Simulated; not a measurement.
# F6HgSn, PBE with spin-orbit coupling: a self-consistent calculation at fixed positions

Program: an electronic-structure code (development build), plane waves with its own PAW datasets. The cell is a known structure type with other elements put in, at an estimated volume. It was generated, and needn't be a real material.

## Input

Lengths are in Å, energies in eV and positions fractional. Keys for the starting density, mixing and convergence are left out.

```yaml
crystal:
  lattice:
    - [5.330226, 0.0, 0.0]
    - [-2.665113, 4.616115, 0.0]
    - [0.0, -3.077406, 4.787605]
  atoms:
    - { symbol: F, position: [0.421, 0.23, 0.249] }
    - { symbol: F, position: [0.019, 0.44, 0.249] }
    - { symbol: F, position: [0.809, 0.828, 0.249] }
    - { symbol: F, position: [0.579, 0.77, 0.751] }
    - { symbol: F, position: [0.981, 0.56, 0.751] }
    - { symbol: F, position: [0.191, 0.172, 0.751] }
    - { symbol: Hg, position: [0.5, 0.0, 0.5] }
    - { symbol: Sn, position: [0.0, 0.0, 0.0] }
kpoints:
  mp_grid: { grid: [4, 5, 4], shift: [0.5, 0.0, 0.5] }
magnetization:
  noncollinear: true
  spin_orbit: true
scf:
  occupations: { method: gaussian, width: 0.0329 }
hamiltonian:
  pseudopotentials: { kind: paw_fr }
  xc: pbe
basis:
  ecutwfc: 420
```

## Result

- Free energy: -24729.8489 eV per cell, -3091.2311 eV per atom (its zero depends on the PAW datasets)
- Energy extrapolated to zero smearing: -24729.8489 eV per cell
- Valence electrons: 76
- k-points at the start of the run: 40
- Spin: spinor wavefunctions, with every site's spin moment under 0.01 μB

Electrons near each atom are the smooth valence density's integral over a sphere (radii in Å: F 0.96, Hg 1.40, Sn 1.40). The spheres may overlap, only waves up to 11 Å⁻¹ are summed, and the values aren't ionic charges.

| Atom | Electrons |
|---|---|
| F 1 | 6.66 |
| F 2 | 6.66 |
| F 3 | 6.66 |
| F 4 | 6.66 |
| F 5 | 6.66 |
| F 6 | 6.66 |
| Hg 7 | 18.16 |
| Sn 8 | 12.50 |

Long-wave Fourier components of the smooth valence density, as its integral over the cell times exp(-iG·r), in electrons:

| h k l | d, Å | Re | Im |
|---|---|---|---|
| 0 0 1 | 4.788 | -5.30 | 0.00 |
| 1 0 0 | 4.395 | 0.59 | 0.00 |
| 1 -1 0 | 4.395 | 0.59 | 0.00 |
| 0 1 -1 | 4.395 | 0.59 | 0.00 |
| 1 0 -1 | 3.883 | 20.1 | 0.00 |
| 1 -1 1 | 3.883 | 20.1 | 0.00 |
| 0 1 0 | 3.883 | 20.1 | 0.00 |
| 0 1 -2 | 2.834 | 23.1 | 0.00 |
| 1 0 1 | 2.834 | 23.1 | 0.00 |
| 1 -1 -1 | 2.834 | 23.1 | 0.00 |
| 2 -1 0 | 2.665 | 4.99 | 0.00 |
| 1 1 -1 | 2.665 | 4.99 | 0.00 |
| 1 -2 1 | 2.665 | 4.99 | 0.00 |
| 0 1 1 | 2.439 | -8.23 | 0.00 |

This state isn't known to be the ground state.
